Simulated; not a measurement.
# AgMgSb, a composed functional: a self-consistent calculation at fixed positions

Program: an electronic-structure code (development build), plane waves with its own PAW datasets. The cell is a crystal's, with a point defect. It was generated, and needn't be a real material.

## Input

Lengths are in Å, energies in eV and positions fractional. Keys for the starting density, mixing and convergence are left out.

```yaml
crystal:
  lattice:
    - [-0.009319, 3.211163, 3.2253]
    - [3.230218, 0.006447, 3.209533]
    - [3.223929, 3.189107, 0.012736]
  atoms:
    - { symbol: Ag, position: [0.287338, 0.298473, 0.22119] }
    - { symbol: Mg, position: [0.01966, 0.051767, 0.962393] }
    - { symbol: Sb, position: [0.552812, 0.484025, 0.521909] }
kpoints:
  mp_grid: { grid: [5, 5, 5], shift: [0.5, 0.0, 0.5] }
magnetization:
  spin_polarized: false
scf:
  occupations: { method: fermi_dirac, width: 0.0197 }
  lower_state_search: "off"
hamiltonian:
  pseudopotentials: { kind: paw }
  xc:
    exchange: { pbe: { weight: 1.0, kappa: 1.014, mu: 0.2077 } }
    correlation: pbesol
basis:
  ecutwfc: 420
```

## Result

- Free energy: -16006.0360 eV per cell, -5335.3453 eV per atom (its zero depends on the PAW datasets)
- Energy extrapolated to zero smearing: -16006.0357 eV per cell
- Valence electrons: 44
- k-points at the start of the run: 63
- Spin: not polarised

Electrons near each atom are the smooth valence density's integral over a sphere (radii in Å: Ag 1.40, Mg 1.40, Sb 1.40). The spheres may overlap, only waves up to 11 Å⁻¹ are summed, and the values aren't ionic charges.

| Atom | Electrons |
|---|---|
| Ag 1 | 18.32 |
| Mg 2 | 8.90 |
| Sb 3 | 13.25 |

Long-wave Fourier components of the smooth valence density, as the integral over the cell of the density times exp(-iG·r), in electrons:

| h k l | d, Å | Re | Im |
|---|---|---|---|
| 1 0 0 | 3.728 | -5.60 | -11.6 |
| 1 1 1 | 3.714 | 2.85 | 15.6 |
| 0 1 0 | 3.704 | -7.37 | -17.2 |
| 0 0 1 | 3.694 | -0.25 | -10.9 |
| 0 1 1 | 3.232 | 3.51 | 0.64 |
| 1 1 0 | 3.211 | 4.33 | 1.48 |
| 1 0 1 | 3.197 | 2.36 | -2.69 |
| 1 0 -1 | 2.279 | 21.3 | -7.44 |
| 1 -1 0 | 2.278 | 21.9 | -0.88 |
| 1 2 1 | 2.277 | 19.5 | -11.0 |
| 2 1 1 | 2.276 | 19.1 | -11.8 |
| 1 1 2 | 2.267 | 21.6 | -4.80 |
| 0 1 -1 | 2.256 | 20.2 | -6.25 |
| 1 -1 -1 | 1.950 | 1.14 | 9.37 |

This state isn't known to be the ground state.
